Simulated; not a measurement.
# Cu2O2S2La2, PBE +U: a self-consistent calculation at fixed positions

Program: an electronic-structure code (development build), plane waves with its own PAW datasets. The cell is a known structure type with other elements put in, then strained and with its atoms displaced. It was generated, and needn't be a real material.

## Input

Lengths are in Å, energies in eV and positions fractional. Keys for the starting density, mixing and convergence are left out.

```yaml
crystal:
  lattice:
    - [3.80935, 0.03057, -0.018953]
    - [0.03057, 3.73367, -0.045538]
    - [-0.042301, -0.101634, 8.642831]
  atoms:
    - { symbol: Cu, position: [0.715187, 0.282375, 0.50275] }
    - { symbol: Cu, position: [0.199324, 0.750077, 0.50751] }
    - { symbol: O, position: [0.772513, 0.267248, 0.994536] }
    - { symbol: O, position: [0.227217, 0.736123, 0.006274] }
    - { symbol: S, position: [0.190681, 0.224176, 0.681877] }
    - { symbol: S, position: [0.743069, 0.764465, 0.320445] }
    - { symbol: La, position: [0.216835, 0.263451, 0.136853] }
    - { symbol: La, position: [0.748842, 0.733459, 0.833863] }
kpoints:
  mp_grid: { grid: [5, 5, 2], shift: [0.5, 0.5, 0.0] }
magnetization:
  spin_polarized: true
scf:
  occupations: { method: fermi_dirac }
hamiltonian:
  pseudopotentials: { kind: paw }
  xc: pbe
  hubbard:
    projectors: all-electron-ortho-atomic
    sites: [{ species: Cu, l: d, u_eff: 4.53 }]
basis:
  ecutwfc: 420
```

## Result

- Free energy: -28698.5032 eV per cell, -3587.3129 eV per atom (its zero depends on the PAW datasets)
- Energy extrapolated to zero smearing: -28698.5032 eV per cell
- Valence electrons: 84
- k-points at the start of the run: 26
- Spin: collinear, with every site's spin moment under 0.01 μB

Electrons near each atom are the smooth valence density's integral over a sphere (radii in Å: Cu 1.40, O 0.95, S 1.32, La 1.40). The spheres may overlap, only waves up to 11 Å⁻¹ are summed, and the values aren't ionic charges.

| Atom | Electrons |
|---|---|
| Cu 1 | 18.70 |
| Cu 2 | 18.75 |
| O 3 | 5.81 |
| O 4 | 5.80 |
| S 5 | 5.56 |
| S 6 | 5.44 |
| La 7 | 8.66 |
| La 8 | 8.41 |

Long-wave Fourier components of the smooth valence density, as the integral over the cell of the density times exp(-iG·r), in electrons:

| h k l | d, Å | Re | Im |
|---|---|---|---|
| 0 0 1 | 8.641 | -18.4 | 2.15 |
| 0 0 2 | 4.320 | 34.2 | -2.90 |
| 1 0 0 | 3.809 | 5.32 | 0.77 |
| 0 1 0 | 3.732 | -4.35 | 0.34 |
| 1 0 -1 | 3.498 | 2.53 | -1.88 |
| 1 0 1 | 3.473 | -2.21 | -0.71 |
| 0 1 -1 | 3.457 | 3.66 | -1.17 |
| 0 1 1 | 3.397 | -1.05 | -1.09 |
| 0 0 3 | 2.880 | -21.9 | 0.61 |
| 1 0 -2 | 2.871 | 14.0 | 0.96 |
| 0 1 -2 | 2.858 | 5.18 | -0.92 |
| 1 0 2 | 2.844 | -9.83 | -2.72 |
| 0 1 2 | 2.792 | -12.5 | -0.95 |
| 1 1 0 | 2.688 | 24.6 | 2.67 |

This state isn't known to be the ground state.
